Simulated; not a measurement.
# Cu2ZnFeS4, r2SCAN: a self-consistent calculation at fixed positions

Program: an electronic-structure code (development build), plane waves with its own PAW datasets. The cell is a known structure type with other elements put in, at an estimated volume. It was generated, and needn't be a real material.

## Input

Lengths are in Å, energies in eV and positions fractional. Keys for the starting density, mixing and convergence are left out.

```yaml
crystal:
  lattice:
    - [0.0, 5.2558233, 0.0]
    - [5.2558233, 0.0, 0.0]
    - [2.62791115, 2.62791115, -5.2467311]
  atoms:
    - { symbol: Cu, position: [0.0, 0.0, 0.0] }
    - { symbol: Cu, position: [0.75, 0.25, 0.5] }
    - { symbol: Zn, position: [0.25, 0.75, 0.5] }
    - { symbol: Fe, position: [0.5, 0.5, 0.0] }
    - { symbol: S, position: [0.37161, 0.88441, 0.74358] }
    - { symbol: S, position: [0.11559, 0.11519, 0.25642] }
    - { symbol: S, position: [0.88481, 0.37201, 0.74358] }
    - { symbol: S, position: [0.62799, 0.62839, 0.25642] }
kpoints:
  mp_grid: { grid: [4, 4, 4], shift: [0.0, 0.0, 0.5] }
magnetization:
  spin_polarized: true
scf:
  occupations: { method: fermi_dirac, width: 0.1244 }
hamiltonian:
  pseudopotentials: { kind: paw }
  xc: r2scan
basis:
  ecutwfc: 500
```

## Result

- Free energy: -24701.6184 eV per cell, -3087.7023 eV per atom (its zero depends on the PAW datasets)
- Energy extrapolated to zero smearing: -24701.5420 eV per cell
- Valence electrons: 90
- k-points at the start of the run: 12
- Spin: collinear
- Total spin moment of the cell: about 4.0 μB

Electrons near each atom are the smooth valence density's integral over a sphere (radii in Å: Cu 1.40, Zn 1.40, Fe 1.40, S 1.32). The spheres may overlap, only waves up to 11 Å⁻¹ are summed, and the values aren't ionic charges. The spin moments are the program's own, from other spheres that don't overlap.

| Atom | Electrons | Spin moment, μB |
|---|---|---|
| Cu 1 | 18.94 | -0.05 |
| Cu 2 | 18.93 | -0.05 |
| Zn 3 | 11.81 | 0.01 |
| Fe 4 | 15.45 | 3.55 |
| S 5 | 5.51 | 0.05 |
| S 6 | 5.51 | 0.05 |
| S 7 | 5.51 | 0.05 |
| S 8 | 5.51 | 0.05 |

Long-wave Fourier components of the smooth valence density, as its integral over the cell times exp(-iG·r), in electrons:

| h k l | d, Å | Re | Im |
|---|---|---|---|
| 0 0 1 | 5.247 | 2.79 | 0.00 |
| 0 1 0 | 4.699 | 3.75 | -6.69 |
| 1 0 1 | 4.699 | 3.75 | -6.69 |
| 0 1 1 | 4.699 | 3.75 | 6.69 |
| 1 0 0 | 4.699 | 3.75 | 6.69 |
| 1 -1 0 | 3.716 | 3.18 | 0.00 |
| 1 1 1 | 3.716 | 3.18 | 0.00 |
| 1 1 2 | 3.033 | 49.0 | 10.7 |
| 1 -1 1 | 3.033 | 49.0 | -10.7 |
| 1 -1 -1 | 3.033 | 49.0 | 10.7 |
| 1 1 0 | 3.033 | 49.0 | -10.7 |
| 0 1 2 | 2.912 | 3.01 | -6.09 |
| 1 0 2 | 2.912 | 3.01 | 6.09 |
| 0 1 -1 | 2.912 | 3.01 | 6.09 |

This state isn't known to be the ground state.
